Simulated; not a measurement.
# Y2C2I2, a composed functional: a self-consistent calculation at fixed positions

Program: an electronic-structure code (development build), plane waves with its own PAW datasets. The cell matches entry 8103927 of the Crystallography Open Database, at 0.995 times its volume per atom.

## Input

Lengths are in Å, energies in eV and positions fractional. Keys for the starting density, mixing and convergence are left out.

```yaml
crystal:
  lattice:
    - [0.0, 3.860116, 0.0]
    - [3.581541, -1.930058, 0.0]
    - [0.540466, 0.0, -10.382096]
  atoms:
    - { symbol: "Y", position: [0.147, 0.294, 0.864] }
    - { symbol: "Y", position: [0.853, 0.706, 0.136] }
    - { symbol: C, position: [0.42366, 0.84732, 0.9694] }
    - { symbol: C, position: [0.57634, 0.15268, 0.0306] }
    - { symbol: I, position: [0.1707, 0.3414, 0.3324] }
    - { symbol: I, position: [0.8293, 0.6586, 0.6676] }
kpoints:
  mp_grid: { grid: [5, 5, 2], shift: [0.0, 0.5, 0.0] }
magnetization:
  spin_polarized: false
scf:
  occupations: { method: fermi_dirac, width: 0.1476 }
  lower_state_search: "off"
hamiltonian:
  pseudopotentials: { kind: paw }
  xc: { exchange: r2scan, correlation: pbe }
basis:
  ecutwfc: 500
```

## Result

- Free energy: -23283.8382 eV per cell, -3880.6397 eV per atom (its zero depends on the PAW datasets)
- Energy extrapolated to zero smearing: -23283.7783 eV per cell
- Valence electrons: 64
- k-points at the start of the run: 18
- Spin: not polarised

Electrons near each atom are the smooth valence density's integral over a sphere (radii in Å: Y 1.40, C 1.06, I 1.40). The spheres may overlap, only waves up to 11 Å⁻¹ are summed, and the values aren't ionic charges.

| Atom | Electrons |
|---|---|
| Y 1 | 8.91 |
| Y 2 | 8.91 |
| C 3 | 4.32 |
| C 4 | 4.32 |
| I 5 | 15.19 |
| I 6 | 15.19 |

Long-wave Fourier components of the smooth valence density, as its integral over the cell times exp(-iG·r), in electrons:

| h k l | d, Å | Re | Im |
|---|---|---|---|
| 0 0 1 | 10.382 | 4.85 | 0.00 |
| 0 0 2 | 5.191 | -10.2 | 0.00 |
| 0 1 0 | 3.577 | -13.0 | 0.00 |
| 0 0 3 | 3.461 | 17.2 | 0.00 |
| 0 1 1 | 3.437 | -1.96 | 0.00 |
| 1 0 0 | 3.397 | 13.1 | 0.00 |
| 1 -1 0 | 3.397 | 13.1 | 0.00 |
| 0 1 -1 | 3.329 | 15.2 | 0.00 |
| 1 0 1 | 3.252 | -14.3 | 0.00 |
| 1 -1 -1 | 3.252 | -14.3 | 0.00 |
| 1 0 -1 | 3.205 | 4.03 | 0.00 |
| 1 -1 1 | 3.205 | 4.03 | 0.00 |
| 0 1 2 | 3.019 | 31.5 | 0.00 |
| 0 1 -2 | 2.876 | -13.9 | 0.00 |

This state isn't known to be the ground state.
